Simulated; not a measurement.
# Cd2LiP2, revPBE with spin-orbit coupling: a self-consistent calculation at fixed positions

Program: an electronic-structure code (development build), plane waves with its own PAW datasets. The cell is a known structure type with other elements put in, at an estimated volume. It was generated, and needn't be a real material.

## Input

Lengths are in Å, energies in eV and positions fractional. Keys for the starting density, mixing and convergence are left out.

```yaml
crystal:
  lattice:
    - [2.052862, 3.555661, 0.0]
    - [-2.052862, 3.555661, 0.0]
    - [0.0, 0.0, 6.749438]
  atoms:
    - { symbol: Cd, position: [0.3333, 0.3334, 0.6369] }
    - { symbol: Cd, position: [0.6667, 0.6666, 0.3631] }
    - { symbol: Li, position: [0.0, 0.0, 0.0] }
    - { symbol: P, position: [0.3333, 0.3334, 0.2405] }
    - { symbol: P, position: [0.6667, 0.6666, 0.7595] }
kpoints:
  mp_grid: { grid: [5, 5, 3], shift: [0.0, 0.0, 0.0] }
magnetization:
  noncollinear: true
  spin_orbit: true
scf:
  occupations: { method: fermi_dirac, width: 0.0939 }
hamiltonian:
  pseudopotentials: { kind: paw_fr }
  xc: revpbe
basis:
  ecutwfc: 420
```

## Result

- Free energy: -18247.6474 eV per cell, -3649.5295 eV per atom (its zero depends on the PAW datasets)
- Energy extrapolated to zero smearing: -18247.6148 eV per cell
- Valence electrons: 53
- k-points at the start of the run: 24
- Spin: spinor wavefunctions, with every site's spin moment under 0.01 μB

Electrons near each atom are the smooth valence density's integral over a sphere (radii in Å: Cd 1.40, Li 1.40, P 1.39). The spheres may overlap, only waves up to 11 Å⁻¹ are summed, and the values aren't ionic charges.

| Atom | Electrons |
|---|---|
| Cd 1 | 18.95 |
| Cd 2 | 18.95 |
| Li 3 | 2.46 |
| P 4 | 4.54 |
| P 5 | 4.54 |

Long-wave Fourier components of the smooth valence density, as its integral over the cell times exp(-iG·r), in electrons:

| h k l | d, Å | Re | Im |
|---|---|---|---|
| 0 0 1 | 6.749 | -20.7 | 0.00 |
| 0 1 0 | 3.556 | -15.4 | 0.00 |
| 1 0 0 | 3.556 | -15.4 | 0.00 |
| 1 1 0 | 3.556 | -15.4 | 0.00 |
| 0 0 2 | 3.375 | -6.84 | 0.00 |
| 0 1 1 | 3.146 | 25.5 | 0.00 |
| 0 1 -1 | 3.146 | -3.99 | 0.00 |
| 1 0 1 | 3.146 | 25.5 | 0.00 |
| 1 0 -1 | 3.146 | -4.00 | 0.00 |
| 1 1 1 | 3.146 | -4.00 | 0.00 |
| 1 1 -1 | 3.146 | 25.5 | 0.00 |
| 0 1 2 | 2.448 | -15.5 | 0.00 |
| 0 1 -2 | 2.448 | 24.1 | 0.00 |
| 1 0 2 | 2.448 | -15.5 | 0.00 |

This state isn't known to be the ground state.
